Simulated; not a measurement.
# Sn2Y2Au2, r2SCAN: a self-consistent calculation at fixed positions

Program: an electronic-structure code (development build), plane waves with its own PAW datasets. The cell is a crystal's, with a point defect. It was generated, and needn't be a real material.

## Input

Lengths are in Å, energies in eV and positions fractional. Keys for the starting density, mixing and convergence are left out.

```yaml
crystal:
  lattice:
    - [2.255429, 3.964297, 0.068181]
    - [-2.433857, 4.067312, 0.106582]
    - [-0.061074, 0.160477, 7.283008]
  atoms:
    - { symbol: Sn, position: [0.691273, 0.677467, 0.468179] }
    - { symbol: Sn, position: [0.355258, 0.320275, 0.983761] }
    - { symbol: "Y", position: [0.004805, 0.996023, 0.250605] }
    - { symbol: Au, position: [0.97553, 0.018586, 0.738251] }
    - { symbol: Au, position: [0.669334, 0.691541, 0.072361] }
    - { symbol: "Y", position: [0.356275, 0.303343, 0.571566] }
kpoints:
  mp_grid: { grid: [5, 5, 3], shift: [0.5, 0.5, 0.0] }
magnetization:
  spin_polarized: false
scf:
  occupations: { method: fermi_dirac }
  lower_state_search: "off"
hamiltonian:
  pseudopotentials: { kind: paw }
  xc: r2scan
basis:
  ecutwfc: 500
```

## Result

- Free energy: -46125.7602 eV per cell, -7687.6267 eV per atom (its zero depends on the PAW datasets)
- Energy extrapolated to zero smearing: -46125.7043 eV per cell
- Valence electrons: 88
- k-points at the start of the run: 38
- Spin: not polarised

Electrons near each atom are the smooth valence density's integral over a sphere (radii in Å: Sn 1.40, Y 1.40, Au 1.40). The spheres may overlap, only waves up to 11 Å⁻¹ are summed, and the values aren't ionic charges.

| Atom | Electrons |
|---|---|
| Sn 1 | 12.63 |
| Sn 2 | 12.36 |
| Y 3 | 8.91 |
| Au 4 | 17.87 |
| Au 5 | 18.02 |
| Y 6 | 9.13 |

Long-wave Fourier components of the smooth valence density, as the integral over the cell of the density times exp(-iG·r), in electrons:

| h k l | d, Å | Re | Im |
|---|---|---|---|
| 0 0 1 | 7.277 | 5.95 | 3.21 |
| 0 1 0 | 4.125 | 5.07 | 5.38 |
| 1 1 0 | 4.010 | -3.11 | -3.13 |
| 1 0 0 | 3.971 | -0.02 | 10.6 |
| 0 1 1 | 3.644 | 9.08 | 8.79 |
| 0 0 2 | 3.639 | 10.5 | -12.1 |
| 1 1 1 | 3.578 | -13.2 | 11.3 |
| 0 1 -1 | 3.535 | -15.7 | -8.63 |
| 1 0 1 | 3.498 | 1.70 | 7.08 |
| 1 0 -1 | 3.473 | -13.1 | -9.29 |
| 1 1 -1 | 3.450 | 5.69 | -9.15 |
| 0 1 2 | 2.778 | -22.1 | 4.93 |
| 1 1 2 | 2.755 | -31.9 | 1.63 |
| 1 0 2 | 2.694 | -23.5 | 5.41 |

This state isn't known to be the ground state.
